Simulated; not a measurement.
# N4C2Li4, PBE: a self-consistent calculation at fixed positions

Program: an electronic-structure code (development build), plane waves with its own PAW datasets. The cell is strained, with displaced atoms. It was generated, and needn't be a real material.

## Input

Lengths are in Å, energies in eV and positions fractional. Keys for the starting density, mixing and convergence are left out.

```yaml
crystal:
  lattice:
    - [-1.809293, 1.80416, 4.284855]
    - [3.622442, 0.009146, -0.00225]
    - [1.827584, 5.418164, -4.279492]
  atoms:
    - { symbol: "N", position: [0.216096, 0.142563, 0.927981] }
    - { symbol: "N", position: [0.713894, 0.145302, 0.431367] }
    - { symbol: "N", position: [0.288044, 0.871846, 0.566758] }
    - { symbol: "N", position: [0.785611, 0.865832, 0.073805] }
    - { symbol: C, position: [0.991364, 0.007053, 0.999204] }
    - { symbol: C, position: [0.492836, 0.997707, 0.498317] }
    - { symbol: Li, position: [0.134459, 0.259875, 0.627779] }
    - { symbol: Li, position: [0.608064, 0.244888, 0.125691] }
    - { symbol: Li, position: [0.368879, 0.756797, 0.8776] }
    - { symbol: Li, position: [0.873097, 0.760422, 0.366926] }
kpoints:
  mp_grid: { grid: [4, 5, 3], shift: [0.5, 0.0, 0.5] }
magnetization:
  spin_polarized: false
scf:
  occupations: { method: fermi_dirac }
  lower_state_search: "off"
hamiltonian:
  pseudopotentials: { kind: paw }
  xc: pbe
basis:
  ecutwfc: 420
```

## Result

- Free energy: -2863.0924 eV per cell, -286.3092 eV per atom (its zero depends on the PAW datasets)
- Energy extrapolated to zero smearing: -2863.0924 eV per cell
- Valence electrons: 40
- k-points at the start of the run: 30
- Spin: not polarised

Electrons near each atom are the smooth valence density's integral over a sphere (radii in Å: N 1.02, C 1.06, Li 1.40). The spheres may overlap, only waves up to 11 Å⁻¹ are summed, and the values aren't ionic charges.

| Atom | Electrons |
|---|---|
| N 1 | 5.32 |
| N 2 | 5.38 |
| N 3 | 5.52 |
| N 4 | 5.44 |
| C 5 | 5.22 |
| C 6 | 5.46 |
| Li 7 | 3.47 |
| Li 8 | 3.50 |
| Li 9 | 3.47 |
| Li 10 | 3.51 |

Long-wave Fourier components of the smooth valence density, as the integral over the cell of the density times exp(-iG·r), in electrons:

| h k l | d, Å | Re | Im |
|---|---|---|---|
| 0 0 1 | 6.651 | -0.02 | -0.21 |
| 1 0 0 | 4.482 | -0.34 | -0.28 |
| 1 0 -1 | 4.282 | -7.09 | -0.01 |
| 1 -1 -1 | 3.338 | 13.9 | 0.58 |
| 0 1 0 | 3.335 | 14.8 | -0.47 |
| 1 0 1 | 3.329 | 14.3 | 0.20 |
| 0 0 2 | 3.326 | 14.2 | 0.07 |
| 0 1 1 | 3.188 | 0.24 | -0.14 |
| 1 -1 0 | 3.176 | 0.05 | -0.14 |
| 1 0 -2 | 3.094 | -0.48 | -0.46 |
| 1 -1 -2 | 2.821 | -0.61 | 0.35 |
| 0 1 -1 | 2.810 | -0.28 | 0.20 |
| 0 1 2 | 2.564 | 8.67 | -0.28 |
| 1 -1 1 | 2.551 | 8.59 | 0.24 |

This state isn't known to be the ground state.
